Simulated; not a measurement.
# Ca3SnO, r2SCAN: a self-consistent calculation at fixed positions

Program: an electronic-structure code (development build), plane waves with its own PAW datasets. The cell is a known structure type with other elements put in, at an estimated volume. It was generated, and needn't be a real material.

## Input

Lengths are in Å, energies in eV and positions fractional. Keys for the starting density, mixing and convergence are left out.

```yaml
crystal:
  lattice:
    - [4.8138, 0.0, 0.0]
    - [0.0, 4.8138, 0.0]
    - [0.0, 0.0, 4.8138]
  atoms:
    - { symbol: Ca, position: [0.5, 0.0, 0.0] }
    - { symbol: Ca, position: [0.0, 0.5, 0.0] }
    - { symbol: Ca, position: [0.0, 0.0, 0.5] }
    - { symbol: Sn, position: [0.5, 0.5, 0.5] }
    - { symbol: O, position: [0.0, 0.0, 0.0] }
kpoints:
  mp_grid: { grid: [4, 4, 4], shift: [0.5, 0.5, 0.5] }
magnetization:
  spin_polarized: false
scf:
  occupations: { method: fermi_dirac }
  lower_state_search: "off"
hamiltonian:
  pseudopotentials: { kind: paw }
  xc: r2scan
basis:
  ecutwfc: 500
```

## Result

- Free energy: -12078.7248 eV per cell, -2415.7450 eV per atom (its zero depends on the PAW datasets)
- Energy extrapolated to zero smearing: -12078.7247 eV per cell
- Valence electrons: 50
- k-points at the start of the run: 4
- Spin: not polarised

Electrons near each atom are the smooth valence density's integral over a sphere (radii in Å: Ca 1.40, Sn 1.40, O 0.95). The spheres may overlap, only waves up to 11 Å⁻¹ are summed, and the values aren't ionic charges.

| Atom | Electrons |
|---|---|
| Ca 1 | 8.49 |
| Ca 2 | 8.49 |
| Ca 3 | 8.49 |
| Sn 4 | 12.37 |
| O 5 | 5.69 |

Long-wave Fourier components of the smooth valence density, as its integral over the cell times exp(-iG·r), in electrons:

| h k l | d, Å | Re | Im |
|---|---|---|---|
| 0 0 1 | 4.814 | 1.78 | 0.00 |
| 0 1 0 | 4.814 | 1.78 | 0.00 |
| 1 0 0 | 4.814 | 1.78 | 0.00 |
| 0 1 1 | 3.404 | 7.84 | 0.00 |
| 0 1 -1 | 3.404 | 7.84 | 0.00 |
| 1 0 1 | 3.404 | 7.84 | 0.00 |
| 1 0 -1 | 3.404 | 7.84 | 0.00 |
| 1 1 0 | 3.404 | 7.84 | 0.00 |
| 1 -1 0 | 3.404 | 7.84 | 0.00 |
| 1 1 1 | 2.779 | -18.9 | 0.00 |
| 1 1 -1 | 2.779 | -18.9 | 0.00 |
| 1 -1 1 | 2.779 | -18.9 | 0.00 |
| 1 -1 -1 | 2.779 | -18.9 | 0.00 |
| 0 0 2 | 2.407 | 24.0 | 0.00 |

This state isn't known to be the ground state.
